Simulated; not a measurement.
# Cu2Si2Dy2H2Y2Mo, r2SCAN: a self-consistent calculation at fixed positions

Program: an electronic-structure code (development build), plane waves with its own PAW datasets. The cell is a stack of two films. It was generated, and needn't be a real material.

## Input

Lengths are in Å, energies in eV and positions fractional. Keys for the starting density, mixing and convergence are left out.

```yaml
crystal:
  lattice:
    - [3.936723, -0.000218, 0.022829]
    - [1.968549, -3.341092, 0.008547]
    - [0.083937, 0.012173, 14.183989]
  atoms:
    - { symbol: Cu, position: [0.135904, 0.29103, 0.4793] }
    - { symbol: Cu, position: [0.403122, 0.584951, 0.206761] }
    - { symbol: Si, position: [0.100212, 0.294323, 0.202074] }
    - { symbol: Si, position: [0.489169, 0.638993, 0.47204] }
    - { symbol: Dy, position: [0.731756, 0.975441, 0.332892] }
    - { symbol: Dy, position: [0.795602, 0.903207, 0.049093] }
    - { symbol: H, position: [0.43926, 0.15495, 0.785646] }
    - { symbol: H, position: [0.788912, 0.537233, 0.671705] }
    - { symbol: "Y", position: [0.487438, 0.148037, 0.603862] }
    - { symbol: "Y", position: [0.764357, 0.483799, 0.830169] }
    - { symbol: Mo, position: [0.211923, 0.750867, 0.915526] }
kpoints:
  mp_grid: { grid: [5, 5, 2], shift: [0.0, 0.5, 0.0] }
magnetization:
  spin_polarized: false
scf:
  occupations: { method: gaussian, width: 0.0803 }
  lower_state_search: standard
hamiltonian:
  pseudopotentials: { kind: paw }
  xc: r2scan
basis:
  ecutwfc: 500
```

## Result

- Free energy: -48483.6574 eV per cell, -4407.6052 eV per atom (its zero depends on the PAW datasets)
- Energy extrapolated to zero smearing: -48483.6144 eV per cell
- Valence electrons: 124
- k-points at the start of the run: 26
- Spin: not polarised

Electrons near each atom are the smooth valence density's integral over a sphere (radii in Å: Cu 1.40, Si 1.40, Dy 1.40, H 0.66, Y 1.40, Mo 1.40). The spheres may overlap, only waves up to 11 Å⁻¹ are summed, and the values aren't ionic charges.

| Atom | Electrons |
|---|---|
| Cu 1 | 19.46 |
| Cu 2 | 19.16 |
| Si 3 | 3.93 |
| Si 4 | 3.94 |
| Dy 5 | 17.96 |
| Dy 6 | 18.09 |
| H 7 | 0.63 |
| H 8 | 0.67 |
| Y 9 | 9.17 |
| Y 10 | 9.48 |
| Mo 11 | 13.28 |

Long-wave Fourier components of the smooth valence density, as its integral over the cell times exp(-iG·r), in electrons:

| h k l | d, Å | Re | Im |
|---|---|---|---|
| 0 0 1 | 14.183 | 0.92 | -23.2 |
| 0 0 2 | 7.092 | 10.2 | 9.28 |
| 0 0 3 | 4.728 | -11.1 | 9.72 |
| 0 0 4 | 3.546 | 7.99 | -2.26 |
| 1 1 0 | 3.392 | -2.90 | 18.7 |
| 1 0 0 | 3.392 | -4.56 | 2.86 |
| 0 1 0 | 3.341 | 3.39 | 5.54 |
| 1 0 1 | 3.307 | 3.24 | 17.5 |
| 1 1 1 | 3.306 | 40.4 | 2.91 |
| 1 1 -1 | 3.292 | 8.25 | 15.8 |
| 1 0 -1 | 3.290 | -4.35 | 2.68 |
| 0 1 -1 | 3.253 | -7.90 | 36.2 |
| 0 1 1 | 3.251 | 7.87 | 27.4 |
| 1 0 2 | 3.073 | 17.9 | 4.74 |

This state isn't known to be the ground state.
